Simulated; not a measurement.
# Cu2GeHgSe4, PBE: a self-consistent calculation at fixed positions

Program: an electronic-structure code (development build), plane waves with its own PAW datasets. The cell is a known structure type with other elements put in, then strained and with its atoms displaced. It was generated, and needn't be a real material.

## Input

Lengths are in Å, energies in eV and positions fractional. Keys for the starting density, mixing and convergence are left out.

```yaml
crystal:
  lattice:
    - [-0.003705, 5.69407, -0.072438]
    - [5.70222, -0.003705, -0.018843]
    - [2.867806, 2.91649, -5.580987]
  atoms:
    - { symbol: Cu, position: [0.242128, 0.765932, 0.504368] }
    - { symbol: Cu, position: [0.74488, 0.255353, 0.489223] }
    - { symbol: Ge, position: [0.499446, 0.501784, 0.011867] }
    - { symbol: Hg, position: [0.997694, 0.016721, 0.998461] }
    - { symbol: Se, position: [0.371011, 0.385686, 0.74959] }
    - { symbol: Se, position: [0.630771, 0.135522, 0.252801] }
    - { symbol: Se, position: [0.86565, 0.879064, 0.762545] }
    - { symbol: Se, position: [0.160777, 0.633875, 0.247099] }
kpoints:
  mp_grid: { grid: [4, 4, 3], shift: [0.0, 0.0, 0.0] }
magnetization:
  spin_polarized: false
scf:
  occupations: { method: fermi_dirac, width: 0.0329 }
  lower_state_search: "off"
hamiltonian:
  pseudopotentials: { kind: paw }
  xc: pbe
basis:
  ecutwfc: 420
```

## Result

- Free energy: -53235.7031 eV per cell, -6654.4629 eV per atom (its zero depends on the PAW datasets)
- Energy extrapolated to zero smearing: -53235.7015 eV per cell
- Valence electrons: 136
- k-points at the start of the run: 26
- Spin: not polarised

Electrons near each atom are the smooth valence density's integral over a sphere (radii in Å: Cu 1.40, Ge 1.40, Hg 1.40, Se 1.40). The spheres may overlap, only waves up to 11 Å⁻¹ are summed, and the values aren't ionic charges.

| Atom | Electrons |
|---|---|
| Cu 1 | 18.56 |
| Cu 2 | 18.50 |
| Ge 3 | 13.03 |
| Hg 4 | 18.89 |
| Se 5 | 15.17 |
| Se 6 | 15.26 |
| Se 7 | 15.20 |
| Se 8 | 15.17 |

Long-wave Fourier components of the smooth valence density, as its integral over the cell times exp(-iG·r), in electrons:

| h k l | d, Å | Re | Im |
|---|---|---|---|
| 0 0 1 | 5.534 | -4.42 | -1.47 |
| 1 0 1 | 5.116 | 5.32 | 3.45 |
| 0 1 1 | 5.083 | 1.97 | 0.41 |
| 0 1 0 | 5.055 | 5.29 | -1.35 |
| 1 0 0 | 5.010 | 2.63 | -1.06 |
| 1 -1 0 | 4.032 | -6.24 | 2.47 |
| 1 1 1 | 4.026 | -6.94 | -5.66 |
| 1 1 2 | 3.291 | 47.2 | -47.6 |
| 1 -1 1 | 3.280 | 53.7 | 50.7 |
| 1 -1 -1 | 3.238 | 54.2 | -40.2 |
| 1 1 0 | 3.221 | 57.5 | 42.8 |
| 1 0 2 | 3.133 | 0.75 | 3.49 |
| 0 1 2 | 3.107 | 6.86 | 2.01 |
| 0 1 -1 | 3.088 | 4.24 | -0.95 |

This state isn't known to be the ground state.
